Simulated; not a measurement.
# ILi2Si6, a composed functional: a self-consistent calculation at fixed positions

Program: an electronic-structure code (development build), plane waves with its own PAW datasets. The cell is a known structure type with other elements put in, then strained and with its atoms displaced. It was generated, and needn't be a real material.

## Input

Lengths are in Å, energies in eV and positions fractional. Keys for the starting density, mixing and convergence are left out.

```yaml
crystal:
  lattice:
    - [2.819984, 4.903025, -0.061744]
    - [-3.026509, 5.022263, -0.025383]
    - [-0.03395, -0.046967, 5.266111]
  atoms:
    - { symbol: I, position: [0.031277, 0.975466, 0.99672] }
    - { symbol: Li, position: [0.350782, 0.334069, 0.504823] }
    - { symbol: Li, position: [0.660837, 0.661594, 0.468879] }
    - { symbol: Si, position: [0.976799, 0.273493, 0.260687] }
    - { symbol: Si, position: [0.65777, 0.975742, 0.282756] }
    - { symbol: Si, position: [0.306035, 0.663015, 0.239273] }
    - { symbol: Si, position: [0.617366, 0.391636, 0.695721] }
    - { symbol: Si, position: [0.331624, 0.050941, 0.709336] }
    - { symbol: Si, position: [0.971084, 0.63456, 0.669257] }
kpoints:
  mp_grid: { grid: [4, 4, 4], shift: [0.5, 0.5, 0.5] }
magnetization:
  spin_polarized: false
scf:
  occupations: { method: fermi_dirac }
  lower_state_search: "off"
hamiltonian:
  pseudopotentials: { kind: paw }
  xc: { exchange: r2scan, correlation: pbesol }
total_charge: -1
basis:
  ecutwfc: 500
```

## Result

- Free energy: -11770.8202 eV per cell, -1307.8689 eV per atom (its zero depends on the PAW datasets)
- Energy extrapolated to zero smearing: -11770.7412 eV per cell
- Valence electrons: 48
- k-points at the start of the run: 32
- Spin: not polarised

Electrons near each atom are the smooth valence density's integral over a sphere (radii in Å: I 1.40, Li 1.40, Si 1.40). The spheres may overlap, only waves up to 11 Å⁻¹ are summed, and the values aren't ionic charges.

| Atom | Electrons |
|---|---|
| I 1 | 15.83 |
| Li 2 | 4.30 |
| Li 3 | 4.32 |
| Si 4 | 3.67 |
| Si 5 | 3.27 |
| Si 6 | 3.68 |
| Si 7 | 3.23 |
| Si 8 | 3.31 |
| Si 9 | 3.26 |

Long-wave Fourier components of the smooth valence density, as its integral over the cell times exp(-iG·r), in electrons:

| h k l | d, Å | Re | Im |
|---|---|---|---|
| 0 0 1 | 5.265 | 5.48 | -0.67 |
| 0 1 0 | 5.128 | 10.5 | 1.62 |
| 1 1 0 | 4.959 | 10.9 | -0.96 |
| 1 0 0 | 4.945 | 10.1 | -2.48 |
| 0 1 1 | 3.678 | 14.7 | 1.12 |
| 0 1 -1 | 3.669 | 13.0 | 2.64 |
| 1 1 -1 | 3.643 | 14.4 | 0.09 |
| 1 0 -1 | 3.642 | 13.0 | -2.59 |
| 1 1 1 | 3.578 | 13.6 | -1.77 |
| 1 0 1 | 3.569 | 14.0 | -3.13 |
| 1 2 0 | 2.930 | 9.60 | 0.60 |
| 1 -1 0 | 2.921 | 11.2 | -3.70 |
| 2 1 0 | 2.828 | 11.2 | -3.27 |
| 0 0 2 | 2.633 | 8.98 | -0.21 |

This state isn't known to be the ground state.
